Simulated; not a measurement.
# MnCa3O, PBEsol with spin-orbit coupling: a self-consistent calculation at fixed positions

Program: an electronic-structure code (development build), plane waves with its own PAW datasets. The cell is a known structure type with other elements put in, at an estimated volume. It was generated, and needn't be a real material.

## Input

Lengths are in Å, energies in eV and positions fractional. Keys for the starting density, mixing and convergence are left out.

```yaml
crystal:
  lattice:
    - [4.69298161, 0.0, 0.0]
    - [0.0, 4.69298161, 0.0]
    - [0.0, 0.0, 4.69298161]
  atoms:
    - { symbol: Mn, position: [0.5, 0.5, 0.5], spin: 4.5, spin_axis: [0.0, 0.0, 1.0] }
    - { symbol: Ca, position: [0.5, 0.0, 0.0] }
    - { symbol: Ca, position: [0.0, 0.5, 0.0] }
    - { symbol: Ca, position: [0.0, 0.0, 0.5] }
    - { symbol: O, position: [0.0, 0.0, 0.0] }
kpoints:
  mp_grid: { grid: [4, 4, 4], shift: [0.0, 0.0, 0.0] }
magnetization:
  noncollinear: true
  spin_orbit: true
scf:
  occupations: { method: fermi_dirac }
hamiltonian:
  pseudopotentials: { kind: paw_fr }
  xc: pbesol
basis:
  ecutwfc: 420
```

## Result

- Free energy: -9812.7240 eV per cell, -1962.5448 eV per atom (its zero depends on the PAW datasets)
- Energy extrapolated to zero smearing: -9812.6490 eV per cell
- Valence electrons: 51
- k-points at the start of the run: 18
- Spin: spinor wavefunctions
- Total spin moment of the cell: about (0.0, 0.0, 4.4) μB

Electrons near each atom are the smooth valence density's integral over a sphere (radii in Å: Mn 1.40, Ca 1.40, O 0.95). The spheres may overlap, only waves up to 11 Å⁻¹ are summed, and the values aren't ionic charges. The spin moments are the program's own, under a smooth weight round each atom that overlaps its neighbours', so an atom can show some of a neighbour's spin and they needn't add up to the total.

| Atom | Electrons | Spin moment (x, y, z), μB |
|---|---|---|
| Mn 1 | 13.95 | 0.00, 0.00, 3.69 |
| Ca 2 | 8.61 | 0.00, 0.00, 0.00 |
| Ca 3 | 8.61 | 0.00, 0.00, 0.00 |
| Ca 4 | 8.61 | 0.00, 0.00, 0.00 |
| O 5 | 5.68 | 0.00, 0.00, 0.01 |

Long-wave Fourier components of the smooth valence density, as its integral over the cell times exp(-iG·r), in electrons:

| h k l | d, Å | Re | Im |
|---|---|---|---|
| 0 0 1 | 4.693 | 0.20 | 0.00 |
| 0 1 0 | 4.693 | 0.20 | 0.00 |
| 1 0 0 | 4.693 | 0.20 | 0.00 |
| 0 1 1 | 3.318 | 9.61 | 0.00 |
| 0 1 -1 | 3.318 | 9.61 | 0.00 |
| 1 0 1 | 3.318 | 9.61 | 0.00 |
| 1 0 -1 | 3.318 | 9.61 | 0.00 |
| 1 1 0 | 3.318 | 9.61 | 0.00 |
| 1 -1 0 | 3.318 | 9.61 | 0.00 |
| 1 1 1 | 2.709 | -20.7 | 0.00 |
| 1 1 -1 | 2.709 | -20.7 | 0.00 |
| 1 -1 1 | 2.709 | -20.7 | 0.00 |
| 1 -1 -1 | 2.709 | -20.7 | 0.00 |
| 0 0 2 | 2.346 | 25.8 | 0.00 |

This state isn't known to be the ground state.
